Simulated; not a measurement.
# Ni4Ta2, PBE: a self-consistent calculation at fixed positions

Program: an electronic-structure code (development build), plane waves with its own PAW datasets. The cell is a known structure type with other elements put in, at an estimated volume. It was generated, and needn't be a real material.

## Input

Lengths are in Å, energies in eV and positions fractional. Keys for the starting density, mixing and convergence are left out.

```yaml
crystal:
  lattice:
    - [0.0, 3.359701, 3.359701]
    - [3.359701, 0.0, 3.359701]
    - [3.359701, 3.359701, 0.0]
  atoms:
    - { symbol: Ni, position: [0.625, 0.625, 0.625] }
    - { symbol: Ni, position: [0.125, 0.625, 0.625] }
    - { symbol: Ni, position: [0.625, 0.625, 0.125] }
    - { symbol: Ni, position: [0.625, 0.125, 0.625] }
    - { symbol: Ta, position: [0.0, 0.0, 0.0] }
    - { symbol: Ta, position: [0.25, 0.25, 0.25] }
kpoints:
  mp_grid: { grid: [5, 5, 5], shift: [0.0, 0.0, 0.0] }
magnetization:
  spin_polarized: false
scf:
  occupations: { method: fermi_dirac }
  lower_state_search: "off"
hamiltonian:
  pseudopotentials: { kind: paw }
  xc: pbe
basis:
  ecutwfc: 420
```

## Result

- Free energy: -43224.9581 eV per cell, -7204.1597 eV per atom (its zero depends on the PAW datasets)
- Energy extrapolated to zero smearing: -43224.8336 eV per cell
- Valence electrons: 98
- k-points at the start of the run: 10
- Spin: not polarised

Electrons near each atom are the smooth valence density's integral over a sphere (radii in Å: Ni 1.38, Ta 1.40). The spheres may overlap, only waves up to 11 Å⁻¹ are summed, and the values aren't ionic charges.

| Atom | Electrons |
|---|---|
| Ni 1 | 18.08 |
| Ni 2 | 18.08 |
| Ni 3 | 18.08 |
| Ni 4 | 18.08 |
| Ta 5 | 11.22 |
| Ta 6 | 11.22 |

Long-wave Fourier components of the smooth valence density, as the integral over the cell of the density times exp(-iG·r), in electrons:

| h k l | d, Å | Re | Im |
|---|---|---|---|
| 0 1 0 | 3.879 | -12.9 | 12.9 |
| 1 0 0 | 3.879 | -12.9 | 12.9 |
| 0 0 1 | 3.879 | -12.9 | 12.9 |
| 1 1 1 | 3.879 | -12.9 | -12.9 |
| 0 1 -1 | 2.376 | 9.35 | 0.00 |
| 1 0 -1 | 2.376 | 9.35 | 0.00 |
| 1 -1 0 | 2.376 | 9.35 | 0.00 |
| 1 2 1 | 2.376 | 9.35 | 0.00 |
| 2 1 1 | 2.376 | 9.35 | 0.00 |
| 1 1 2 | 2.376 | 9.35 | 0.00 |
| 1 -1 1 | 2.026 | 18.4 | -18.4 |
| 1 -1 -1 | 2.026 | 18.4 | 18.4 |
| 0 1 2 | 2.026 | 18.4 | 18.4 |
| 0 2 1 | 2.026 | 18.4 | 18.4 |

This state isn't known to be the ground state. Spin polarisation was switched off, and a magnetic state may lie much lower.
